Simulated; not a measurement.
# Cu2Cr4S8K2, PBE: a self-consistent calculation at fixed positions

Program: an electronic-structure code (development build), plane waves with its own PAW datasets. The cell is a known structure type with other elements put in, then strained and with its atoms displaced. It was generated, and needn't be a real material.

## Input

Lengths are in Å, energies in eV and positions fractional. Keys for the starting density, mixing and convergence are left out.

```yaml
crystal:
  lattice:
    - [3.763911, -0.003127, 0.008531]
    - [1.887301, -6.438456, 0.004137]
    - [-0.030206, -0.000267, -13.433632]
  atoms:
    - { symbol: Cu, position: [0.162447, 0.723413, 0.517613] }
    - { symbol: Cu, position: [0.837101, 0.29355, 0.019242] }
    - { symbol: Cr, position: [0.387955, 0.214053, 0.821485] }
    - { symbol: Cr, position: [0.62084, 0.765551, 0.312529] }
    - { symbol: S, position: [0.260654, 0.505818, 0.353689] }
    - { symbol: S, position: [0.704083, 0.522964, 0.877571] }
    - { symbol: S, position: [0.283369, 0.463434, 0.634835] }
    - { symbol: S, position: [0.721211, 0.552207, 0.139296] }
    - { symbol: Cr, position: [0.642891, 0.699443, 0.706044] }
    - { symbol: Cr, position: [0.364631, 0.323557, 0.20936] }
    - { symbol: S, position: [0.036798, 0.963694, 0.775587] }
    - { symbol: S, position: [0.998893, 0.046198, 0.281044] }
    - { symbol: K, position: [0.153471, 0.775036, 0.004096] }
    - { symbol: K, position: [0.896075, 0.223438, 0.490812] }
    - { symbol: S, position: [0.459289, 0.128653, 0.99433] }
    - { symbol: S, position: [0.557937, 0.858453, 0.506179] }
kpoints:
  mp_grid: { grid: [5, 3, 2], shift: [0.5, 0.5, 0.0] }
magnetization:
  spin_polarized: false
scf:
  occupations: { method: fermi_dirac }
  lower_state_search: "off"
hamiltonian:
  pseudopotentials: { kind: paw }
  xc: pbe
basis:
  ecutwfc: 420
```

## Result

- Free energy: -37054.3522 eV per cell, -2315.8970 eV per atom (its zero depends on the PAW datasets)
- Energy extrapolated to zero smearing: -37053.8295 eV per cell
- Valence electrons: 160
- k-points at the start of the run: 16
- Spin: not polarised

Electrons near each atom are the smooth valence density's integral over a sphere (radii in Å: Cu 1.40, Cr 1.40, S 1.32, K 1.40). The spheres may overlap, only waves up to 11 Å⁻¹ are summed, and the values aren't ionic charges.

| Atom | Electrons |
|---|---|
| Cu 1 | 19.14 |
| Cu 2 | 18.93 |
| Cr 3 | 12.88 |
| Cr 4 | 12.86 |
| S 5 | 5.34 |
| S 6 | 5.23 |
| S 7 | 5.26 |
| S 8 | 5.32 |
| Cr 9 | 12.82 |
| Cr 10 | 13.01 |
| S 11 | 5.21 |
| S 12 | 5.19 |
| K 13 | 7.93 |
| K 14 | 7.91 |
| S 15 | 5.56 |
| S 16 | 5.69 |

Long-wave Fourier components of the smooth valence density, as its integral over the cell times exp(-iG·r), in electrons:

| h k l | d, Å | Re | Im |
|---|---|---|---|
| 0 0 1 | 13.434 | 0.75 | -1.51 |
| 0 0 2 | 6.717 | 9.40 | 1.86 |
| 0 1 0 | 6.437 | -14.1 | 2.75 |
| 0 1 1 | 5.805 | -6.40 | -35.8 |
| 0 1 -1 | 5.805 | 3.06 | -43.6 |
| 0 1 2 | 4.647 | 2.93 | 11.0 |
| 0 1 -2 | 4.647 | -2.09 | -12.2 |
| 0 0 3 | 4.478 | 1.09 | 2.84 |
| 0 1 3 | 3.676 | -4.00 | 5.85 |
| 0 1 -3 | 3.676 | -0.83 | 10.1 |
| 1 1 0 | 3.614 | 7.51 | -3.17 |
| 1 0 0 | 3.611 | -6.68 | -1.04 |
| 1 1 -1 | 3.494 | -2.44 | -8.07 |
| 1 0 -1 | 3.491 | -3.81 | 15.7 |

This state isn't known to be the ground state.
